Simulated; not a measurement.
# Zn2GaCuS4Se, r2SCAN: a self-consistent calculation at fixed positions

Program: an electronic-structure code (development build), plane waves with its own PAW datasets. The cell is a crystal's, with a point defect. It was generated, and needn't be a real material.

## Input

Lengths are in Å, energies in eV and positions fractional. Keys for the starting density, mixing and convergence are left out.

```yaml
crystal:
  lattice:
    - [0.004356, 5.655322, -0.020912]
    - [5.669964, 0.004356, 0.011052]
    - [2.82625, 2.850482, -5.634592]
  atoms:
    - { symbol: Zn, position: [0.757953, 0.252456, 0.500463] }
    - { symbol: Zn, position: [0.255318, 0.752835, 0.496688] }
    - { symbol: Ga, position: [0.997222, 0.011004, 0.995936] }
    - { symbol: Cu, position: [0.493241, 0.495699, 0.994892], spin: 1.0 }
    - { symbol: S, position: [0.626136, 0.634591, 0.252044] }
    - { symbol: S, position: [0.372395, 0.879905, 0.746644] }
    - { symbol: S, position: [0.124601, 0.121637, 0.253964] }
    - { symbol: S, position: [0.885002, 0.361511, 0.74375] }
    - { symbol: Se, position: [0.011838, 0.503139, 0.063115] }
kpoints:
  mp_grid: { grid: [4, 4, 3], shift: [0.0, 0.5, 0.0] }
magnetization:
  spin_polarized: true
scf:
  occupations: { method: fermi_dirac, width: 0.0745 }
hamiltonian:
  pseudopotentials: { kind: paw }
  xc: r2scan
total_charge: -1
basis:
  ecutwfc: 500
```

## Result

- Free energy: -26165.7500 eV per cell, -2907.3056 eV per atom (its zero depends on the PAW datasets)
- Energy extrapolated to zero smearing: -26165.7115 eV per cell
- Valence electrons: 97
- k-points at the start of the run: 24
- Spin: collinear, with every site's spin moment under 0.01 μB

Electrons near each atom are the smooth valence density's integral over a sphere (radii in Å: Zn 1.40, Ga 1.40, Cu 1.40, S 1.32, Se 1.40). The spheres may overlap, only waves up to 11 Å⁻¹ are summed, and the values aren't ionic charges.

| Atom | Electrons |
|---|---|
| Zn 1 | 11.36 |
| Zn 2 | 11.25 |
| Ga 3 | 12.03 |
| Cu 4 | 18.38 |
| S 5 | 5.51 |
| S 6 | 5.48 |
| S 7 | 5.56 |
| S 8 | 5.44 |
| Se 9 | 15.56 |

Long-wave Fourier components of the smooth valence density, as its integral over the cell times exp(-iG·r), in electrons:

| h k l | d, Å | Re | Im |
|---|---|---|---|
| 0 0 1 | 5.630 | 20.1 | -4.86 |
| 0 1 0 | 5.072 | -19.1 | -1.04 |
| 1 0 1 | 5.069 | 6.00 | -6.81 |
| 0 1 1 | 5.056 | -17.7 | 4.29 |
| 1 0 0 | 5.039 | 8.08 | -1.80 |
| 1 1 1 | 4.007 | -3.86 | 8.81 |
| 1 -1 0 | 4.001 | -5.54 | 2.82 |
| 1 -1 1 | 3.273 | 31.5 | -5.50 |
| 1 1 2 | 3.268 | 34.7 | 22.2 |
| 1 1 0 | 3.261 | 30.5 | -11.4 |
| 1 -1 -1 | 3.249 | 31.4 | 7.73 |
| 1 0 2 | 3.138 | 2.12 | -9.40 |
| 0 1 -1 | 3.135 | -16.9 | -4.91 |
| 0 1 2 | 3.124 | -14.1 | 6.71 |

This state isn't known to be the ground state.
